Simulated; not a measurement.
# Sn2Hf2Pd2, PBE: a self-consistent calculation at fixed positions

Program: an electronic-structure code (development build), plane waves with its own PAW datasets. The cell is disordered. It was generated, and needn't be a real material.

## Input

Lengths are in Å, energies in eV and positions fractional. Keys for the starting density, mixing and convergence are left out.

```yaml
crystal:
  lattice:
    - [4.974757, -0.360102, 0.257998]
    - [-1.127464, 4.389334, 0.298008]
    - [-1.549166, 0.17057, 6.243165]
  atoms:
    - { symbol: Sn, position: [0.001618, 0.588699, 0.010253] }
    - { symbol: Sn, position: [0.421815, 0.274946, 0.97544] }
    - { symbol: Hf, position: [0.859502, 0.099113, 0.720307] }
    - { symbol: Hf, position: [0.165083, 0.930314, 0.389139] }
    - { symbol: Pd, position: [0.49757, 0.50526, 0.5748] }
    - { symbol: Pd, position: [0.575281, 0.784555, 0.183173] }
kpoints:
  mp_grid: { grid: [4, 4, 3], shift: [0.0, 0.5, 0.0] }
magnetization:
  spin_polarized: false
scf:
  occupations: { method: fermi_dirac }
  lower_state_search: "off"
hamiltonian:
  pseudopotentials: { kind: paw }
  xc: pbe
basis:
  ecutwfc: 420
```

## Result

- Free energy: -57436.6303 eV per cell, -9572.7717 eV per atom (its zero depends on the PAW datasets)
- Energy extrapolated to zero smearing: -57436.5413 eV per cell
- Valence electrons: 116
- k-points at the start of the run: 24
- Spin: not polarised

Electrons near each atom are the smooth valence density's integral over a sphere (radii in Å: Sn 1.40, Hf 1.40, Pd 1.40). The spheres may overlap, only waves up to 11 Å⁻¹ are summed, and the values aren't ionic charges.

| Atom | Electrons |
|---|---|
| Sn 1 | 12.44 |
| Sn 2 | 12.46 |
| Hf 3 | 23.83 |
| Hf 4 | 23.73 |
| Pd 5 | 17.31 |
| Pd 6 | 17.38 |

Long-wave Fourier components of the smooth valence density, as the integral over the cell of the density times exp(-iG·r), in electrons:

| h k l | d, Å | Re | Im |
|---|---|---|---|
| 0 0 1 | 6.287 | -6.02 | 1.60 |
| 1 0 0 | 4.686 | -2.31 | -0.54 |
| 0 1 0 | 4.293 | 14.0 | 6.47 |
| 1 0 -1 | 4.070 | 18.4 | -0.66 |
| 1 -1 0 | 3.763 | 17.6 | 1.10 |
| 0 1 1 | 3.714 | 17.2 | -7.73 |
| 1 -1 -1 | 3.572 | 4.46 | -0.93 |
| 1 0 1 | 3.507 | -20.2 | 16.5 |
| 0 1 -1 | 3.397 | -40.9 | 0.53 |
| 0 0 2 | 3.143 | 2.02 | -6.18 |
| 1 -1 1 | 2.969 | -29.8 | 7.34 |
| 1 0 -2 | 2.819 | -30.5 | -39.1 |
| 1 1 0 | 2.784 | 24.5 | -2.37 |
| 1 -1 -2 | 2.704 | -29.0 | -26.3 |

This state isn't known to be the ground state.
